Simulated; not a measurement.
# Cs2Cu4Br6, PBE: a self-consistent calculation at fixed positions

Program: an electronic-structure code (development build), plane waves with its own PAW datasets. The cell is strained, with displaced atoms. It was generated, and needn't be a real material.

## Input

Lengths are in Å, energies in eV and positions fractional. Keys for the starting density, mixing and convergence are left out.

```yaml
crystal:
  lattice:
    - [4.875959, 6.037435, -0.094251]
    - [4.958892, -6.103735, -0.041984]
    - [0.080229, 0.024607, -5.78448]
  atoms:
    - { symbol: Cs, position: [0.68402, 0.322392, 0.758447] }
    - { symbol: Cs, position: [0.32642, 0.677256, 0.254073] }
    - { symbol: Cu, position: [0.84585, 0.8458, 0.998051] }
    - { symbol: Cu, position: [0.156506, 0.158545, 0.506906] }
    - { symbol: Cu, position: [0.157601, 0.157319, 0.997492] }
    - { symbol: Cu, position: [0.848125, 0.847844, 0.505398] }
    - { symbol: Br, position: [0.115681, 0.88452, 0.749951] }
    - { symbol: Br, position: [0.883403, 0.115864, 0.252792] }
    - { symbol: Br, position: [0.594754, 0.835283, 0.74568] }
    - { symbol: Br, position: [0.40514, 0.167033, 0.256663] }
    - { symbol: Br, position: [0.830982, 0.602643, 0.244003] }
    - { symbol: Br, position: [0.166516, 0.399246, 0.75625] }
kpoints:
  mp_grid: { grid: [3, 3, 3], shift: [0.5, 0.0, 0.0] }
magnetization:
  spin_polarized: false
scf:
  occupations: { method: fermi_dirac }
  lower_state_search: "off"
hamiltonian:
  pseudopotentials: { kind: paw }
  xc: pbe
basis:
  ecutwfc: 420
```

## Result

- Free energy: -54550.6521 eV per cell, -4545.8877 eV per atom (its zero depends on the PAW datasets)
- Energy extrapolated to zero smearing: -54550.6521 eV per cell
- Valence electrons: 136
- k-points at the start of the run: 14
- Spin: not polarised

Electrons near each atom are the smooth valence density's integral over a sphere (radii in Å: Cs 1.40, Cu 1.40, Br 1.40). The spheres may overlap, only waves up to 11 Å⁻¹ are summed, and the values aren't ionic charges.

| Atom | Electrons |
|---|---|
| Cs 1 | 6.70 |
| Cs 2 | 6.69 |
| Cu 3 | 18.55 |
| Cu 4 | 18.55 |
| Cu 5 | 18.54 |
| Cu 6 | 18.54 |
| Br 7 | 6.21 |
| Br 8 | 6.20 |
| Br 9 | 6.17 |
| Br 10 | 6.16 |
| Br 11 | 6.17 |
| Br 12 | 6.19 |

Long-wave Fourier components of the smooth valence density, as its integral over the cell times exp(-iG·r), in electrons:

| h k l | d, Å | Re | Im |
|---|---|---|---|
| 0 1 0 | 7.692 | 39.5 | -0.61 |
| 1 0 0 | 7.589 | 39.3 | -0.23 |
| 1 -1 0 | 6.070 | 65.8 | 0.47 |
| 0 0 1 | 5.783 | 0.14 | 1.83 |
| 1 1 0 | 4.916 | -22.4 | 0.39 |
| 1 0 1 | 4.661 | -0.02 | 1.84 |
| 0 1 1 | 4.659 | 0.20 | 0.97 |
| 0 1 -1 | 4.587 | -1.49 | -1.12 |
| 1 0 -1 | 4.541 | 0.13 | -0.95 |
| 1 -1 1 | 4.205 | -1.44 | 0.80 |
| 1 -1 -1 | 4.168 | 1.31 | -1.84 |
| 0 2 0 | 3.846 | -30.1 | 0.72 |
| 1 1 1 | 3.798 | 0.12 | -0.86 |
| 2 0 0 | 3.795 | -29.1 | 0.90 |

This state isn't known to be the ground state.
